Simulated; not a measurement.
# C4Ag4S4N4, revPBE: a self-consistent calculation at fixed positions

Program: an electronic-structure code (development build), plane waves with its own PAW datasets. The cell is a known structure type with other elements put in, at an estimated volume, with no exact symmetry. It was generated, and needn't be a real material.

## Input

Lengths are in Å, energies in eV and positions fractional. Keys for the starting density, mixing and convergence are left out.

```yaml
crystal:
  lattice:
    - [4.49712435, 4.11837624, 0.01506689]
    - [4.4247173, -4.03887411, -0.04821948]
    - [0.54270538, -0.06021535, -8.19927756]
  atoms:
    - { symbol: C, position: [0.564358, 0.184049, 0.912183] }
    - { symbol: C, position: [0.304719, 0.940624, 0.585842] }
    - { symbol: C, position: [0.446866, 0.809822, 0.080788] }
    - { symbol: C, position: [0.693371, 0.067528, 0.412197] }
    - { symbol: Ag, position: [0.755733, 0.538363, 0.592155] }
    - { symbol: Ag, position: [0.961165, 0.753164, 0.899334] }
    - { symbol: Ag, position: [0.249749, 0.462647, 0.402242] }
    - { symbol: Ag, position: [0.031365, 0.246839, 0.101401] }
    - { symbol: S, position: [0.725412, 0.298197, 0.302252] }
    - { symbol: S, position: [0.200574, 0.77172, 0.205923] }
    - { symbol: S, position: [0.280298, 0.703401, 0.704898] }
    - { symbol: S, position: [0.795073, 0.230048, 0.793976] }
    - { symbol: "N", position: [0.377607, 0.240661, 0.948954] }
    - { symbol: "N", position: [0.266497, 0.13469, 0.552171] }
    - { symbol: "N", position: [0.635464, 0.768274, 0.047548] }
    - { symbol: "N", position: [0.732806, 0.864026, 0.455888] }
kpoints:
  mp_grid: { grid: [3, 3, 3], shift: [0.0, 0.5, 0.5] }
magnetization:
  spin_polarized: false
scf:
  occupations: { method: fermi_dirac, width: 0.0272 }
  lower_state_search: "off"
hamiltonian:
  pseudopotentials: { kind: paw }
  xc: revpbe
basis:
  ecutwfc: 420
```

## Result

- Free energy: -36545.1085 eV per cell, -2284.0693 eV per atom (its zero depends on the PAW datasets)
- Energy extrapolated to zero smearing: -36545.1085 eV per cell
- Valence electrons: 136
- k-points at the start of the run: 14
- Spin: not polarised

Electrons near each atom are the smooth valence density's integral over a sphere (radii in Å: C 1.06, Ag 1.40, S 1.32, N 1.02). The spheres may overlap, only waves up to 11 Å⁻¹ are summed, and the values aren't ionic charges.

| Atom | Electrons |
|---|---|
| C 1 | 4.69 |
| C 2 | 4.74 |
| C 3 | 4.61 |
| C 4 | 4.58 |
| Ag 5 | 17.99 |
| Ag 6 | 17.91 |
| Ag 7 | 17.97 |
| Ag 8 | 17.88 |
| S 9 | 5.72 |
| S 10 | 5.43 |
| S 11 | 5.59 |
| S 12 | 5.58 |
| N 13 | 5.22 |
| N 14 | 5.27 |
| N 15 | 5.27 |
| N 16 | 5.12 |

Long-wave Fourier components of the smooth valence density, as its integral over the cell times exp(-iG·r), in electrons:

| h k l | d, Å | Re | Im |
|---|---|---|---|
| 0 0 1 | 8.196 | -1.05 | -0.05 |
| 1 0 0 | 6.070 | 19.0 | 1.29 |
| 0 1 0 | 5.957 | -18.1 | 0.00 |
| 1 0 1 | 4.964 | 2.17 | 0.16 |
| 0 1 1 | 4.958 | 3.04 | 0.83 |
| 1 0 -1 | 4.796 | 33.2 | 0.79 |
| 0 1 -1 | 4.690 | 35.9 | -0.42 |
| 1 1 0 | 4.449 | -11.0 | 0.32 |
| 0 0 2 | 4.098 | 25.8 | 0.59 |
| 1 -1 0 | 4.078 | 3.16 | 0.04 |
| 1 1 1 | 4.030 | 0.30 | -0.10 |
| 1 1 -1 | 3.801 | 2.05 | 1.17 |
| 1 -1 -1 | 3.674 | -33.6 | 0.59 |
| 1 -1 1 | 3.628 | 34.0 | 0.73 |

This state isn't known to be the ground state.
